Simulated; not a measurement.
# TmCl2, PBE +U with spin-orbit coupling: a self-consistent calculation at fixed positions

Program: an electronic-structure code (development build), plane waves with its own PAW datasets. The cell is a known structure type with other elements put in, at an estimated volume. It was generated, and needn't be a real material.

## Input

Lengths are in Å, energies in eV and positions fractional. Keys for the starting density, mixing and convergence are left out.

```yaml
crystal:
  lattice:
    - [0.0, 3.23135104, 3.23135104]
    - [3.23135104, 0.0, 3.23135104]
    - [3.23135104, 3.23135104, 0.0]
  atoms:
    - { symbol: Tm, position: [0.0, 0.0, 0.0] }
    - { symbol: Cl, position: [0.25, 0.25, 0.25] }
    - { symbol: Cl, position: [0.75, 0.75, 0.75] }
kpoints:
  mp_grid: { grid: [5, 5, 5], shift: [0.0, 0.0, 0.0] }
magnetization:
  noncollinear: true
  spin_orbit: true
scf:
  occupations: { method: fermi_dirac, width: 0.0476 }
hamiltonian:
  pseudopotentials: { kind: paw_fr }
  xc: pbe
  hubbard:
    projectors: all-electron-ortho-atomic
    sites: [{ species: Tm, l: f, u_eff: 3.68 }]
basis:
  ecutwfc: 420
```

## Result

- Free energy: -15090.8306 eV per cell, -5030.2769 eV per atom (its zero depends on the PAW datasets)
- Energy extrapolated to zero smearing: -15090.7967 eV per cell
- Valence electrons: 37
- k-points at the start of the run: 63 (the crystal's symmetry wasn't imposed)
- Spin: spinor wavefunctions, with every site's spin moment under 0.01 μB

Electrons near each atom are the smooth valence density's integral over a sphere (radii in Å: Tm 1.40, Cl 1.28). The spheres may overlap, only waves up to 11 Å⁻¹ are summed, and the values aren't ionic charges.

| Atom | Electrons |
|---|---|
| Tm 1 | 20.89 |
| Cl 2 | 6.33 |
| Cl 3 | 6.33 |

Eigenvalues of the Hubbard occupation matrices (spin and orbital together):

- Tm 1 4f: 0.48 0.48 1.00 1.00 1.00 1.00 1.00 1.00 1.00 1.00 1.00 1.00 1.00 1.00

Long-wave Fourier components of the smooth valence density, as the integral over the cell of the density times exp(-iG·r), in electrons:

| h k l | d, Å | Re | Im |
|---|---|---|---|
| 0 0 1 | 3.731 | 17.7 | 0.00 |
| 0 1 0 | 3.731 | 17.7 | 0.00 |
| 1 0 0 | 3.731 | 17.7 | 0.00 |
| 1 1 1 | 3.731 | 17.7 | 0.00 |
| 0 1 1 | 3.231 | 8.69 | 0.00 |
| 1 0 1 | 3.231 | 8.69 | 0.00 |
| 1 1 0 | 3.231 | 8.69 | 0.00 |
| 0 1 -1 | 2.285 | 17.5 | 0.00 |
| 1 0 -1 | 2.285 | 17.5 | 0.00 |
| 1 1 2 | 2.285 | 17.5 | 0.00 |
| 1 2 1 | 2.285 | 17.5 | 0.00 |
| 1 -1 0 | 2.285 | 17.5 | 0.00 |
| 2 1 1 | 2.285 | 17.5 | 0.00 |
| 0 1 2 | 1.949 | 11.5 | 0.00 |

A later search on this cell and these settings reached a lower state, so the state above isn't the ground state. An open f shell has many self-consistent states, and a run often ends in a higher one.
